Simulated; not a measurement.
# W4P4, PBEsol: a self-consistent calculation at fixed positions

Program: an electronic-structure code (development build), plane waves with its own PAW datasets. The cell is disordered. It was generated, and needn't be a real material.

## Input

Lengths are in Å, energies in eV and positions fractional. Keys for the starting density, mixing and convergence are left out.

```yaml
crystal:
  lattice:
    - [5.166987, -0.467056, 0.34048]
    - [-0.337315, 5.488971, 0.431138]
    - [0.181964, 0.667706, 4.573039]
  atoms:
    - { symbol: W, position: [0.384457, 0.304646, 0.633938] }
    - { symbol: W, position: [0.897449, 0.227028, 0.005937] }
    - { symbol: W, position: [0.928439, 0.549094, 0.433636] }
    - { symbol: W, position: [0.239917, 0.725922, 0.873099] }
    - { symbol: P, position: [0.738154, 0.64269, 0.911175] }
    - { symbol: P, position: [0.423418, 0.038587, 0.153733] }
    - { symbol: P, position: [0.645509, 0.894037, 0.510566] }
    - { symbol: P, position: [0.067697, 0.999047, 0.456168] }
kpoints:
  mp_grid: { grid: [4, 4, 4], shift: [0.0, 0.0, 0.5] }
magnetization:
  spin_polarized: false
scf:
  occupations: { method: fermi_dirac, width: 0.0101 }
  lower_state_search: "off"
hamiltonian:
  pseudopotentials: { kind: paw }
  xc: pbesol
basis:
  ecutwfc: 420
```

## Result

- Free energy: -43981.7057 eV per cell, -5497.7132 eV per atom (its zero depends on the PAW datasets)
- Energy extrapolated to zero smearing: -43981.7042 eV per cell
- Valence electrons: 76
- k-points at the start of the run: 32
- Spin: not polarised

Electrons near each atom are the smooth valence density's integral over a sphere (radii in Å: W 1.40, P 1.39). The spheres may overlap, only waves up to 11 Å⁻¹ are summed, and the values aren't ionic charges.

| Atom | Electrons |
|---|---|
| W 1 | 12.30 |
| W 2 | 12.47 |
| W 3 | 12.52 |
| W 4 | 12.56 |
| P 5 | 5.02 |
| P 6 | 5.19 |
| P 7 | 5.32 |
| P 8 | 5.42 |

Long-wave Fourier components of the smooth valence density, as its integral over the cell times exp(-iG·r), in electrons:

| h k l | d, Å | Re | Im |
|---|---|---|---|
| 0 1 0 | 5.305 | -6.95 | -2.96 |
| 1 0 0 | 5.103 | 8.88 | -3.77 |
| 0 0 1 | 4.477 | -0.47 | 8.91 |
| 1 -1 0 | 4.035 | -10.0 | -3.75 |
| 0 1 1 | 3.904 | 4.94 | -3.32 |
| 1 0 1 | 3.599 | 12.2 | -7.04 |
| 1 1 0 | 3.401 | -1.28 | -0.06 |
| 1 0 -1 | 3.171 | -6.61 | 6.16 |
| 1 -1 -1 | 3.122 | -9.13 | 8.16 |
| 0 1 -1 | 3.083 | 5.86 | 2.46 |
| 1 1 1 | 3.079 | 10.1 | -2.76 |
| 1 -1 1 | 2.887 | -8.97 | 13.9 |
| 0 2 0 | 2.652 | -9.37 | -3.81 |
| 0 2 1 | 2.561 | -15.0 | -15.1 |

This state isn't known to be the ground state.
